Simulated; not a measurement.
# Rh4Sb2, r2SCAN: a self-consistent calculation at fixed positions

Program: an electronic-structure code (development build), plane waves with its own PAW datasets. The cell is a known structure type with other elements put in, at an estimated volume. It was generated, and needn't be a real material.

## Input

Lengths are in Å, energies in eV and positions fractional. Keys for the starting density, mixing and convergence are left out.

```yaml
crystal:
  lattice:
    - [2.221903, 3.848446, 0.0]
    - [-2.221903, 3.848446, 0.0]
    - [0.0, 0.0, 5.414979]
  atoms:
    - { symbol: Rh, position: [0.3333, 0.3334, 0.25] }
    - { symbol: Rh, position: [0.6666, 0.6667, 0.75] }
    - { symbol: Rh, position: [0.0, 0.0, 0.0] }
    - { symbol: Rh, position: [0.0, 0.0, 0.5] }
    - { symbol: Sb, position: [0.3333, 0.3334, 0.75] }
    - { symbol: Sb, position: [0.6666, 0.6667, 0.25] }
kpoints:
  mp_grid: { grid: [5, 5, 4], shift: [0.0, 0.0, 0.0] }
magnetization:
  spin_polarized: false
scf:
  occupations: { method: tetrahedron }
  lower_state_search: "off"
hamiltonian:
  pseudopotentials: { kind: paw }
  xc: r2scan
basis:
  ecutwfc: 500
```

## Result

- Free energy: -38661.0088 eV per cell, -6443.5015 eV per atom (its zero depends on the PAW datasets)
- Valence electrons: 98
- k-points at the start of the run: 27
- Spin: not polarised

Electrons near each atom are the smooth valence density's integral over a sphere (radii in Å: Rh 1.40, Sb 1.40). The spheres may overlap, only waves up to 11 Å⁻¹ are summed, and the values aren't ionic charges.

| Atom | Electrons |
|---|---|
| Rh 1 | 16.62 |
| Rh 2 | 16.62 |
| Rh 3 | 16.34 |
| Rh 4 | 16.34 |
| Sb 5 | 13.38 |
| Sb 6 | 13.38 |

Long-wave Fourier components of the smooth valence density, as the integral over the cell of the density times exp(-iG·r), in electrons:

| h k l | d, Å | Re | Im |
|---|---|---|---|
| 0 1 0 | 3.848 | 2.20 | 0.01 |
| 1 0 0 | 3.848 | 2.20 | -0.01 |
| 1 1 0 | 3.848 | 2.21 | 0.00 |
| 0 1 1 | 3.137 | -3.47 | 0.00 |
| 0 1 -1 | 3.137 | 3.47 | 0.00 |
| 1 0 1 | 3.137 | -3.47 | 0.00 |
| 1 0 -1 | 3.137 | 3.47 | 0.00 |
| 1 1 1 | 3.137 | 3.47 | 0.00 |
| 1 1 -1 | 3.137 | -3.47 | 0.00 |
| 0 0 2 | 2.708 | -16.2 | 0.00 |
| 1 -1 0 | 2.222 | 44.2 | 0.02 |
| 1 2 0 | 2.222 | 44.2 | -0.01 |
| 2 1 0 | 2.222 | 44.2 | 0.01 |
| 0 1 2 | 2.214 | 29.9 | 0.00 |

This state isn't known to be the ground state.
